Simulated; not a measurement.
# P2Rb2H4O8, r2SCAN: a self-consistent calculation at fixed positions

Program: an electronic-structure code (development build), plane waves with its own PAW datasets. The cell comes from a database entry, at a slightly scaled volume.

## Input

Lengths are in Å, energies in eV and positions fractional. Keys for the starting density, mixing and convergence are left out.

```yaml
crystal:
  lattice:
    - [6.116462, 0.0, 4.518963]
    - [0.0, 6.15314, 0.0]
    - [-1.569245, 0.0, 4.518963]
  atoms:
    - { symbol: P, position: [0.2458, 0.75, 0.2883] }
    - { symbol: P, position: [0.7542, 0.25, 0.7117] }
    - { symbol: Rb, position: [0.2619, 0.25, 0.7904] }
    - { symbol: Rb, position: [0.7381, 0.75, 0.2096] }
    - { symbol: H, position: [0.413101, 0.75, 0.791759] }
    - { symbol: H, position: [0.586899, 0.25, 0.208241] }
    - { symbol: O, position: [0.3998, 0.75, 0.9987] }
    - { symbol: O, position: [0.6002, 0.25, 0.0013] }
    - { symbol: O, position: [0.3355, 0.75, 0.5204] }
    - { symbol: O, position: [0.6645, 0.25, 0.4796] }
    - { symbol: H, position: [0.0, 0.5, 0.5] }
    - { symbol: H, position: [0.0, 0.0, 0.5] }
    - { symbol: O, position: [0.1303, 0.55, 0.2878] }
    - { symbol: O, position: [0.8697, 0.05, 0.7122] }
    - { symbol: O, position: [0.8697, 0.45, 0.7122] }
    - { symbol: O, position: [0.1303, 0.95, 0.2878] }
kpoints:
  mp_grid: { grid: [3, 3, 4], shift: [0.0, 0.0, 0.5] }
magnetization:
  spin_polarized: false
scf:
  occupations: { method: fermi_dirac }
  lower_state_search: "off"
hamiltonian:
  pseudopotentials: { kind: paw }
  xc: r2scan
basis:
  ecutwfc: 500
```

## Result

- Free energy: -12696.1344 eV per cell, -793.5084 eV per atom (its zero depends on the PAW datasets)
- Energy extrapolated to zero smearing: -12696.1344 eV per cell
- Valence electrons: 80
- k-points at the start of the run: 12
- Spin: not polarised

Electrons near each atom are the smooth valence density's integral over a sphere (radii in Å: P 1.39, Rb 1.40, H 0.66, O 0.95). The spheres may overlap, only waves up to 11 Å⁻¹ are summed, and the values aren't ionic charges.

| Atom | Electrons |
|---|---|
| P 1 | 10.54 |
| P 2 | 10.54 |
| Rb 3 | 7.45 |
| Rb 4 | 7.45 |
| H 5 | 1.05 |
| H 6 | 1.05 |
| O 7 | 6.14 |
| O 8 | 6.14 |
| O 9 | 6.00 |
| O 10 | 6.00 |
| H 11 | 0.76 |
| H 12 | 0.76 |
| O 13 | 6.01 |
| O 14 | 6.01 |
| O 15 | 6.01 |
| O 16 | 6.01 |

Long-wave Fourier components of the smooth valence density, as the integral over the cell of the density times exp(-iG·r), in electrons:

| h k l | d, Å | Re | Im |
|---|---|---|---|
| 1 0 0 | 7.260 | -0.12 | 0.00 |
| 1 1 0 | 4.694 | 14.8 | 0.00 |
| 1 -1 0 | 4.694 | -14.8 | 0.00 |
| 0 0 1 | 4.567 | -4.30 | 0.00 |
| 1 0 1 | 4.519 | -15.7 | 0.00 |
| 0 1 1 | 3.667 | 17.9 | 0.00 |
| 0 1 -1 | 3.667 | -17.9 | 0.00 |
| 1 1 1 | 3.642 | -2.15 | 0.00 |
| 1 -1 1 | 3.642 | 2.15 | 0.00 |
| 2 0 0 | 3.630 | -15.9 | 0.00 |
| 1 0 -1 | 3.433 | -0.99 | 0.00 |
| 2 0 1 | 3.372 | -17.0 | 0.00 |
| 2 1 0 | 3.127 | -10.8 | 0.00 |
| 2 -1 0 | 3.127 | 10.8 | 0.00 |

This state isn't known to be the ground state.
